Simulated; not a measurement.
# Gd4, r2SCAN +U: a self-consistent calculation at fixed positions

Program: an electronic-structure code (development build), plane waves with its own PAW datasets. The cell matches entry 9008499 of the Crystallography Open Database, at 1.013 times its volume per atom.

## Input

Lengths are in Å, energies in eV and positions fractional. Keys for the starting density, mixing and convergence are left out.

```yaml
crystal:
  lattice:
    - [3.65148309, 0.0, 0.0]
    - [-3.65148309, 6.32455752, 0.0]
    - [0.0, 0.0, 5.80722391]
  atoms:
    - { symbol: Gd, position: [0.33333, 0.333335, 0.25], spin: 7.0 }
    - { symbol: Gd, position: [0.33333, 0.833335, 0.25], spin: 7.0 }
    - { symbol: Gd, position: [0.66666, 0.166665, 0.75], spin: 7.0 }
    - { symbol: Gd, position: [0.66666, 0.666665, 0.75], spin: 7.0 }
kpoints:
  mp_grid: { grid: [6, 3, 3], shift: [0.0, 0.5, 0.0] }
magnetization:
  spin_polarized: true
scf:
  occupations: { method: gaussian, width: 0.0815 }
hamiltonian:
  pseudopotentials: { kind: paw }
  xc: r2scan
  hubbard:
    projectors: all-electron-ortho-atomic
    sites: [{ species: Gd, l: f, u_eff: 3.42 }]
basis:
  ecutwfc: 500
```

## Result

- Free energy: -37384.7951 eV per cell, -9346.1988 eV per atom (its zero depends on the PAW datasets)
- Energy extrapolated to zero smearing: -37384.7916 eV per cell
- Valence electrons: 72
- k-points at the start of the run: 28 (the crystal's symmetry wasn't imposed)
- Spin: collinear
- Total spin moment of the cell: about 31.7 μB

Electrons near each atom are the smooth valence density's integral over a sphere (radii in Å: Gd 1.40). The spheres may overlap, only waves up to 11 Å⁻¹ are summed, and the values aren't ionic charges. The spin moments are the program's own, from other spheres that don't overlap.

| Atom | Electrons | Spin moment, μB |
|---|---|---|
| Gd 1 | 15.68 | 7.58 |
| Gd 2 | 15.68 | 7.58 |
| Gd 3 | 15.68 | 7.58 |
| Gd 4 | 15.68 | 7.58 |

Long-wave Fourier components of the smooth valence density, as its integral over the cell times exp(-iG·r), in electrons:

| h k l | d, Å | Re | Im |
|---|---|---|---|
| 0 2 0 | 3.162 | -21.4 | 0.00 |
| 1 0 0 | 3.162 | -21.4 | 0.00 |
| 1 -2 0 | 3.162 | -21.4 | 0.00 |
| 0 0 2 | 2.904 | -40.0 | 0.00 |
| 0 2 1 | 2.777 | 33.4 | 0.00 |
| 0 2 -1 | 2.777 | -33.4 | 0.00 |
| 1 0 1 | 2.777 | -33.4 | 0.00 |
| 1 0 -1 | 2.777 | 33.4 | 0.00 |
| 1 -2 1 | 2.777 | 33.4 | 0.00 |
| 1 -2 -1 | 2.777 | -33.4 | 0.00 |
| 0 2 2 | 2.139 | 14.6 | 0.00 |
| 0 2 -2 | 2.139 | 14.6 | 0.00 |
| 1 0 2 | 2.139 | 14.6 | 0.00 |
| 1 0 -2 | 2.139 | 14.6 | 0.00 |

This state isn't known to be the ground state.
